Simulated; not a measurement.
# Ga2Si4S8, RPBE: a self-consistent calculation at fixed positions

Program: an electronic-structure code (development build), plane waves with its own PAW datasets. The cell is a known structure type with other elements put in, then strained and with its atoms displaced. It was generated, and needn't be a real material.

## Input

Lengths are in Å, energies in eV and positions fractional. Keys for the starting density, mixing and convergence are left out.

```yaml
crystal:
  lattice:
    - [-0.042826, 5.135123, 5.026838]
    - [5.017859, -0.036682, 5.020694]
    - [4.995425, 5.106545, -0.014248]
  atoms:
    - { symbol: Ga, position: [0.98006, 0.000621, 0.008213] }
    - { symbol: Ga, position: [0.258483, 0.274265, 0.213575] }
    - { symbol: Si, position: [0.62062, 0.608418, 0.619054] }
    - { symbol: Si, position: [0.121182, 0.627097, 0.636251] }
    - { symbol: Si, position: [0.631057, 0.627213, 0.129719] }
    - { symbol: Si, position: [0.606248, 0.123603, 0.624305] }
    - { symbol: S, position: [0.364893, 0.402343, 0.410734] }
    - { symbol: S, position: [0.413573, 0.856801, 0.862456] }
    - { symbol: S, position: [0.391843, 0.378269, 0.861864] }
    - { symbol: S, position: [0.871123, 0.41627, 0.862606] }
    - { symbol: S, position: [0.820284, 0.401374, 0.379652] }
    - { symbol: S, position: [0.85907, 0.851, 0.85838] }
    - { symbol: S, position: [0.406515, 0.83428, 0.350357] }
    - { symbol: S, position: [0.852791, 0.824101, 0.436528] }
kpoints:
  mp_grid: { grid: [3, 3, 3], shift: [0.5, 0.5, 0.0] }
magnetization:
  spin_polarized: false
scf:
  occupations: { method: fermi_dirac }
  lower_state_search: "off"
hamiltonian:
  pseudopotentials: { kind: paw }
  xc: rpbe
basis:
  ecutwfc: 420
```

## Result

- Free energy: -17377.3588 eV per cell, -1241.2399 eV per atom (its zero depends on the PAW datasets)
- Energy extrapolated to zero smearing: -17377.2334 eV per cell
- Valence electrons: 90
- k-points at the start of the run: 14
- Spin: not polarised

Electrons near each atom are the smooth valence density's integral over a sphere (radii in Å: Ga 1.40, Si 1.40, S 1.32). The spheres may overlap, only waves up to 11 Å⁻¹ are summed, and the values aren't ionic charges.

| Atom | Electrons |
|---|---|
| Ga 1 | 11.90 |
| Ga 2 | 12.19 |
| Si 3 | 3.58 |
| Si 4 | 3.59 |
| Si 5 | 3.75 |
| Si 6 | 3.39 |
| S 7 | 5.48 |
| S 8 | 5.41 |
| S 9 | 5.64 |
| S 10 | 5.44 |
| S 11 | 5.53 |
| S 12 | 5.53 |
| S 13 | 5.49 |
| S 14 | 5.46 |

Long-wave Fourier components of the smooth valence density, as its integral over the cell times exp(-iG·r), in electrons:

| h k l | d, Å | Re | Im |
|---|---|---|---|
| 1 0 0 | 5.879 | 2.94 | -2.69 |
| 0 1 0 | 5.869 | 0.63 | -2.81 |
| 0 0 1 | 5.835 | 7.71 | -4.77 |
| 1 1 1 | 5.813 | 3.19 | 4.80 |
| 1 0 1 | 5.139 | -0.12 | -0.91 |
| 1 1 0 | 5.031 | -2.64 | 3.20 |
| 0 1 1 | 5.028 | 1.82 | -1.61 |
| 1 -1 0 | 3.617 | 20.5 | 1.68 |
| 0 1 -1 | 3.598 | 19.9 | -4.11 |
| 2 1 1 | 3.592 | 20.3 | 0.13 |
| 1 1 2 | 3.571 | 20.1 | 5.13 |
| 1 0 -1 | 3.563 | 19.6 | -2.59 |
| 1 2 1 | 3.549 | 20.7 | -0.44 |
| 1 -1 1 | 3.098 | 12.6 | -8.03 |

This state isn't known to be the ground state.
